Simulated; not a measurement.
# NiS2, a composed functional: a self-consistent calculation at fixed positions

Program: an electronic-structure code (development build), plane waves with its own PAW datasets. The cell is a known structure type with other elements put in, at an estimated volume. It was generated, and needn't be a real material.

## Input

Lengths are in Å, energies in eV and positions fractional. Keys for the starting density, mixing and convergence are left out.

```yaml
crystal:
  lattice:
    - [1.759534, 3.0476, 0.0]
    - [-1.759534, 3.0476, 0.0]
    - [0.0, 0.0, 5.671225]
  atoms:
    - { symbol: Ni, position: [0.0, 0.0, 0.0], spin: 2.0 }
    - { symbol: S, position: [0.33333, 0.33334, 0.2492] }
    - { symbol: S, position: [0.66667, 0.66666, 0.7508] }
kpoints:
  mp_grid: { grid: [6, 6, 3], shift: [0, 0, 0] }
magnetization:
  spin_polarized: true
scf:
  occupations: { method: fermi_dirac }
hamiltonian:
  pseudopotentials: { kind: paw }
  xc: { exchange: pbesol, correlation: pbesol, exx: { coeff: 0.408 } }
basis:
  ecutwfc: 420
```

## Result

- Free energy: -7606.5201 eV per cell, -2535.5067 eV per atom (its zero depends on the PAW datasets)
- Energy extrapolated to zero smearing: -7606.5152 eV per cell
- Valence electrons: 30
- k-points at the start of the run: 17
- Spin: collinear
- Total spin moment of the cell: about 0.0 μB

Electrons near each atom are the smooth valence density's integral over a sphere (radii in Å: Ni 1.38, S 1.32). The spheres may overlap, only waves up to 11 Å⁻¹ are summed, and the values aren't ionic charges. The spin moments are the program's own, from other spheres that don't overlap.

| Atom | Electrons | Spin moment, μB |
|---|---|---|
| Ni 1 | 17.28 | 1.54 |
| S 2 | 5.06 | -0.60 |
| S 3 | 5.06 | -0.60 |

Long-wave Fourier components of the smooth valence density, as the integral over the cell of the density times exp(-iG·r), in electrons:

| h k l | d, Å | Re | Im |
|---|---|---|---|
| 0 0 1 | 5.671 | 16.4 | 0.00 |
| 1 1 0 | 3.048 | 11.0 | 0.00 |
| 0 1 0 | 3.048 | 11.0 | 0.00 |
| 1 0 0 | 3.048 | 11.0 | 0.00 |
| 0 0 2 | 2.836 | 8.48 | 0.00 |
| 1 1 1 | 2.684 | 16.1 | 0.00 |
| 1 1 -1 | 2.684 | 9.16 | 0.00 |
| 0 1 1 | 2.684 | 9.16 | 0.00 |
| 0 1 -1 | 2.684 | 16.1 | 0.00 |
| 1 0 1 | 2.684 | 9.16 | 0.00 |
| 1 0 -1 | 2.684 | 16.1 | 0.00 |
| 0 1 2 | 2.076 | 11.6 | 0.00 |
| 0 1 -2 | 2.076 | 11.7 | 0.00 |
| 1 0 2 | 2.076 | 11.6 | 0.00 |

This state isn't known to be the ground state.
